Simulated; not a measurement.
# Sc2Ge2Pd2, a composed functional: a self-consistent calculation at fixed positions

Program: an electronic-structure code (development build), plane waves with its own PAW datasets. The cell is a known structure type with other elements put in, then strained and with its atoms displaced. It was generated, and needn't be a real material.

## Input

Lengths are in Å, energies in eV and positions fractional. Keys for the starting density, mixing and convergence are left out.

```yaml
crystal:
  lattice:
    - [2.018912, 3.62837, -0.06388]
    - [-2.13889, 3.697639, -0.098514]
    - [0.055035, -0.148983, 6.768162]
  atoms:
    - { symbol: Sc, position: [0.032732, 0.979391, 0.005027] }
    - { symbol: Sc, position: [0.984617, 0.012855, 0.514631] }
    - { symbol: Ge, position: [0.350726, 0.310344, 0.299415] }
    - { symbol: Ge, position: [0.670506, 0.67079, 0.805867] }
    - { symbol: Pd, position: [0.33254, 0.344983, 0.700956] }
    - { symbol: Pd, position: [0.700684, 0.659765, 0.19968] }
kpoints:
  mp_grid: { grid: [5, 5, 3], shift: [0.0, 0.5, 0.0] }
magnetization:
  spin_polarized: false
scf:
  occupations: { method: fermi_dirac }
  lower_state_search: "off"
hamiltonian:
  pseudopotentials: { kind: paw }
  xc: { exchange: rpw86, correlation: none }
basis:
  ecutwfc: 420
```

## Result

- Free energy: -26735.4923 eV per cell, -4455.9154 eV per atom (its zero depends on the PAW datasets)
- Energy extrapolated to zero smearing: -26735.4371 eV per cell
- Valence electrons: 86
- k-points at the start of the run: 38
- Spin: not polarised

Electrons near each atom are the smooth valence density's integral over a sphere (radii in Å: Sc 1.40, Ge 1.40, Pd 1.40). The spheres may overlap, only waves up to 11 Å⁻¹ are summed, and the values aren't ionic charges.

| Atom | Electrons |
|---|---|
| Sc 1 | 9.68 |
| Sc 2 | 9.66 |
| Ge 3 | 13.31 |
| Ge 4 | 13.33 |
| Pd 5 | 17.60 |
| Pd 6 | 17.60 |

Long-wave Fourier components of the smooth valence density, as its integral over the cell times exp(-iG·r), in electrons:

| h k l | d, Å | Re | Im |
|---|---|---|---|
| 0 0 1 | 6.763 | 0.66 | 0.45 |
| 0 1 0 | 3.665 | -9.16 | 0.05 |
| 1 1 0 | 3.659 | -11.3 | 1.38 |
| 1 0 0 | 3.564 | -7.65 | 1.09 |
| 0 0 2 | 3.381 | -23.2 | -3.85 |
| 1 1 -1 | 3.279 | 2.42 | -15.3 |
| 0 1 -1 | 3.271 | -2.87 | 14.7 |
| 0 1 1 | 3.175 | 1.79 | 12.7 |
| 1 0 -1 | 3.164 | -4.27 | 11.0 |
| 1 1 1 | 3.161 | -4.34 | -9.70 |
| 1 0 1 | 3.143 | 5.74 | 9.58 |
| 1 1 -2 | 2.539 | 25.8 | -1.09 |
| 0 1 -2 | 2.530 | 25.4 | 0.46 |
| 1 0 -2 | 2.463 | 24.0 | 1.16 |

This state isn't known to be the ground state.
